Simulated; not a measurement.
# O6Ba2SbBi, r2SCAN: a self-consistent calculation at fixed positions

Program: an electronic-structure code (development build), plane waves with its own PAW datasets. The cell matches entry 1526056 of the Crystallography Open Database, at 0.984 times its volume per atom.

## Input

Lengths are in Å, energies in eV and positions fractional. Keys for the starting density, mixing and convergence are left out.

```yaml
crystal:
  lattice:
    - [6.00962, 0.0, 0.0]
    - [2.988628, 5.213791, 0.0]
    - [2.988628, 1.731684, 4.917816]
  atoms:
    - { symbol: O, position: [0.2319, 0.2984, 0.7271] }
    - { symbol: O, position: [0.7271, 0.2319, 0.2984] }
    - { symbol: O, position: [0.2984, 0.7271, 0.2319] }
    - { symbol: O, position: [0.7681, 0.7016, 0.2729] }
    - { symbol: O, position: [0.2729, 0.7681, 0.7016] }
    - { symbol: O, position: [0.7016, 0.2729, 0.7681] }
    - { symbol: Ba, position: [0.2566, 0.2566, 0.2566] }
    - { symbol: Ba, position: [0.7434, 0.7434, 0.7434] }
    - { symbol: Sb, position: [0.5, 0.5, 0.5] }
    - { symbol: Bi, position: [0.0, 0.0, 0.0] }
kpoints:
  mp_grid: { grid: [4, 4, 4], shift: [0.5, 0.5, 0.5] }
magnetization:
  spin_polarized: false
scf:
  occupations: { method: fermi_dirac }
  lower_state_search: "off"
hamiltonian:
  pseudopotentials: { kind: paw }
  xc: r2scan
basis:
  ecutwfc: 500
```

## Result

- Free energy: -34257.2131 eV per cell, -3425.7213 eV per atom (its zero depends on the PAW datasets)
- Energy extrapolated to zero smearing: -34257.2131 eV per cell
- Valence electrons: 86
- k-points at the start of the run: 12
- Spin: not polarised

Electrons near each atom are the smooth valence density's integral over a sphere (radii in Å: O 0.95, Ba 1.40, Sb 1.40, Bi 1.40). The spheres may overlap, only waves up to 11 Å⁻¹ are summed, and the values aren't ionic charges.

| Atom | Electrons |
|---|---|
| O 1 | 5.74 |
| O 2 | 5.74 |
| O 3 | 5.74 |
| O 4 | 5.74 |
| O 5 | 5.74 |
| O 6 | 5.74 |
| Ba 7 | 7.36 |
| Ba 8 | 7.36 |
| Sb 9 | 13.79 |
| Bi 10 | 12.79 |

Long-wave Fourier components of the smooth valence density, as its integral over the cell times exp(-iG·r), in electrons:

| h k l | d, Å | Re | Im |
|---|---|---|---|
| 0 0 1 | 4.918 | -4.58 | 0.00 |
| 0 1 0 | 4.918 | -4.58 | 0.00 |
| 1 0 0 | 4.918 | -4.58 | 0.00 |
| 1 1 1 | 4.900 | -0.36 | 0.00 |
| 1 0 1 | 4.255 | 20.5 | 0.00 |
| 0 1 1 | 4.255 | 20.5 | 0.00 |
| 1 1 0 | 4.255 | 20.5 | 0.00 |
| 1 -1 0 | 3.013 | 14.4 | 0.00 |
| 0 1 -1 | 3.013 | 14.4 | 0.00 |
| 1 0 -1 | 3.013 | 14.4 | 0.00 |
| 2 1 1 | 3.005 | 14.7 | 0.00 |
| 1 1 2 | 3.005 | 14.7 | 0.00 |
| 1 2 1 | 3.005 | 14.7 | 0.00 |
| 1 1 -1 | 2.569 | -0.70 | 0.00 |

This state isn't known to be the ground state.
